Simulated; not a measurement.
# Bi4O4I4, r2SCAN: a self-consistent calculation at fixed positions

Program: an electronic-structure code (development build), plane waves with its own PAW datasets. The cell is a slab in vacuum. It was generated, and needn't be a real material.

## Input

Lengths are in Å, energies in eV and positions fractional. Keys for the starting density, mixing and convergence are left out.

```yaml
crystal:
  lattice:
    - [4.063784, 0.0, 0.0]
    - [-0.129539, 4.030051, 0.0]
    - [0.0, 0.0, 27.55031]
  atoms:
    - { symbol: Bi, position: [0.182879, 0.283361, 0.209316] }
    - { symbol: Bi, position: [0.074351, 0.275241, 0.546356] }
    - { symbol: Bi, position: [0.712932, 0.7577, 0.122054] }
    - { symbol: Bi, position: [0.639095, 0.755408, 0.45654] }
    - { symbol: O, position: [0.193394, 0.752182, 0.164879] }
    - { symbol: O, position: [0.105333, 0.731999, 0.503723] }
    - { symbol: O, position: [0.722444, 0.252329, 0.166476] }
    - { symbol: O, position: [0.604709, 0.253789, 0.50156] }
    - { symbol: I, position: [0.224387, 0.250278, 0.05533] }
    - { symbol: I, position: [0.137192, 0.26784, 0.387866] }
    - { symbol: I, position: [0.678818, 0.768544, 0.280365] }
    - { symbol: I, position: [0.60386, 0.784731, 0.617282] }
kpoints:
  mp_grid: { grid: [5, 5, 1], shift: [0.5, 0.0, 0.0] }
magnetization:
  spin_polarized: false
scf:
  occupations: { method: fermi_dirac }
  lower_state_search: "off"
hamiltonian:
  pseudopotentials: { kind: paw }
  xc: r2scan
basis:
  ecutwfc: 500
```

## Result

- Free energy: -82032.3780 eV per cell, -6836.0315 eV per atom (its zero depends on the PAW datasets)
- Energy extrapolated to zero smearing: -82032.3779 eV per cell
- Valence electrons: 152
- k-points at the start of the run: 13
- Spin: not polarised

Electrons near each atom are the smooth valence density's integral over a sphere (radii in Å: Bi 1.40, O 0.95, I 1.40). The spheres may overlap, only waves up to 11 Å⁻¹ are summed, and the values aren't ionic charges.

| Atom | Electrons |
|---|---|
| Bi 1 | 12.58 |
| Bi 2 | 12.58 |
| Bi 3 | 12.55 |
| Bi 4 | 12.52 |
| O 5 | 5.67 |
| O 6 | 5.67 |
| O 7 | 5.67 |
| O 8 | 5.65 |
| I 9 | 15.11 |
| I 10 | 15.10 |
| I 11 | 15.10 |
| I 12 | 15.09 |

Long-wave Fourier components of the smooth valence density, as its integral over the cell times exp(-iG·r), in electrons:

| h k l | d, Å | Re | Im |
|---|---|---|---|
| 0 0 1 | 27.550 | -32.7 | -56.4 |
| 0 0 2 | 13.775 | 19.9 | -37.1 |
| 0 0 3 | 9.183 | -25.6 | -0.69 |
| 0 0 4 | 6.888 | -5.32 | -5.00 |
| 0 0 5 | 5.510 | 4.11 | -9.45 |
| 0 0 6 | 4.592 | -5.20 | 0.97 |
| 1 0 0 | 4.062 | -0.04 | 1.01 |
| 0 1 0 | 4.030 | -0.78 | -0.02 |
| 1 0 1 | 4.018 | -1.27 | -16.4 |
| 1 0 -1 | 4.018 | 4.38 | -4.30 |
| 0 1 1 | 3.988 | -4.92 | -6.58 |
| 0 1 -1 | 3.988 | 5.85 | -11.4 |
| 0 0 7 | 3.936 | -5.83 | -6.36 |
| 1 0 2 | 3.896 | 8.31 | -4.03 |

This state isn't known to be the ground state.
